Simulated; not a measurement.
# Ir4Lu4Sn4, PBE: a self-consistent calculation at fixed positions

Program: an electronic-structure code (development build), plane waves with its own PAW datasets. The cell is a known structure type with other elements put in, then strained and with its atoms displaced. It was generated, and needn't be a real material.

## Input

Lengths are in Å, energies in eV and positions fractional. Keys for the starting density, mixing and convergence are left out.

```yaml
crystal:
  lattice:
    - [6.833226, -0.119706, 0.122582]
    - [-0.07528, 4.393253, 0.030642]
    - [0.138416, 0.055019, 8.08365]
  atoms:
    - { symbol: Ir, position: [0.344762, 0.261535, 0.433445] }
    - { symbol: Ir, position: [0.168016, 0.754821, 0.934567] }
    - { symbol: Ir, position: [0.835169, 0.262039, 0.053467] }
    - { symbol: Ir, position: [0.671314, 0.758742, 0.551656] }
    - { symbol: Lu, position: [0.982489, 0.282965, 0.69794] }
    - { symbol: Lu, position: [0.513535, 0.747279, 0.191982] }
    - { symbol: Lu, position: [0.491771, 0.256951, 0.812887] }
    - { symbol: Lu, position: [0.99801, 0.756703, 0.292798] }
    - { symbol: Sn, position: [0.209023, 0.249059, 0.108465] }
    - { symbol: Sn, position: [0.273033, 0.754491, 0.625532] }
    - { symbol: Sn, position: [0.695478, 0.266668, 0.406283] }
    - { symbol: Sn, position: [0.78936, 0.739159, 0.884165] }
kpoints:
  mp_grid: { grid: [3, 4, 3], shift: [0.0, 0.0, 0.5] }
magnetization:
  spin_polarized: false
scf:
  occupations: { method: fermi_dirac }
  lower_state_search: "off"
hamiltonian:
  pseudopotentials: { kind: paw }
  xc: pbe
basis:
  ecutwfc: 420
```

## Result

- Free energy: -130774.5310 eV per cell, -10897.8776 eV per atom (its zero depends on the PAW datasets)
- Energy extrapolated to zero smearing: -130774.4682 eV per cell
- Valence electrons: 224
- k-points at the start of the run: 19
- Spin: not polarised

Electrons near each atom are the smooth valence density's integral over a sphere (radii in Å: Ir 1.40, Lu 1.40, Sn 1.40). The spheres may overlap, only waves up to 11 Å⁻¹ are summed, and the values aren't ionic charges.

| Atom | Electrons |
|---|---|
| Ir 1 | 16.06 |
| Ir 2 | 16.11 |
| Ir 3 | 16.06 |
| Ir 4 | 16.10 |
| Lu 5 | 22.95 |
| Lu 6 | 22.88 |
| Lu 7 | 22.89 |
| Lu 8 | 22.88 |
| Sn 9 | 12.65 |
| Sn 10 | 12.59 |
| Sn 11 | 12.85 |
| Sn 12 | 12.68 |

Long-wave Fourier components of the smooth valence density, as its integral over the cell times exp(-iG·r), in electrons:

| h k l | d, Å | Re | Im |
|---|---|---|---|
| 0 0 1 | 8.079 | 3.43 | 1.48 |
| 1 0 0 | 6.827 | -0.29 | 3.64 |
| 1 0 1 | 5.308 | 7.65 | -0.58 |
| 1 0 -1 | 5.126 | 6.18 | -4.97 |
| 0 1 0 | 4.391 | -6.89 | 0.51 |
| 0 0 2 | 4.040 | -17.6 | 1.51 |
| 0 1 1 | 3.882 | 30.5 | -3.22 |
| 0 1 -1 | 3.834 | -29.5 | 4.28 |
| 1 -1 0 | 3.753 | -1.30 | -5.24 |
| 1 1 0 | 3.636 | -2.50 | 0.96 |
| 1 0 2 | 3.532 | -9.83 | -2.33 |
| 1 0 -2 | 3.424 | 0.94 | 7.94 |
| 2 0 0 | 3.413 | 19.7 | 1.28 |
| 1 -1 1 | 3.413 | -7.13 | -9.79 |

This state isn't known to be the ground state.
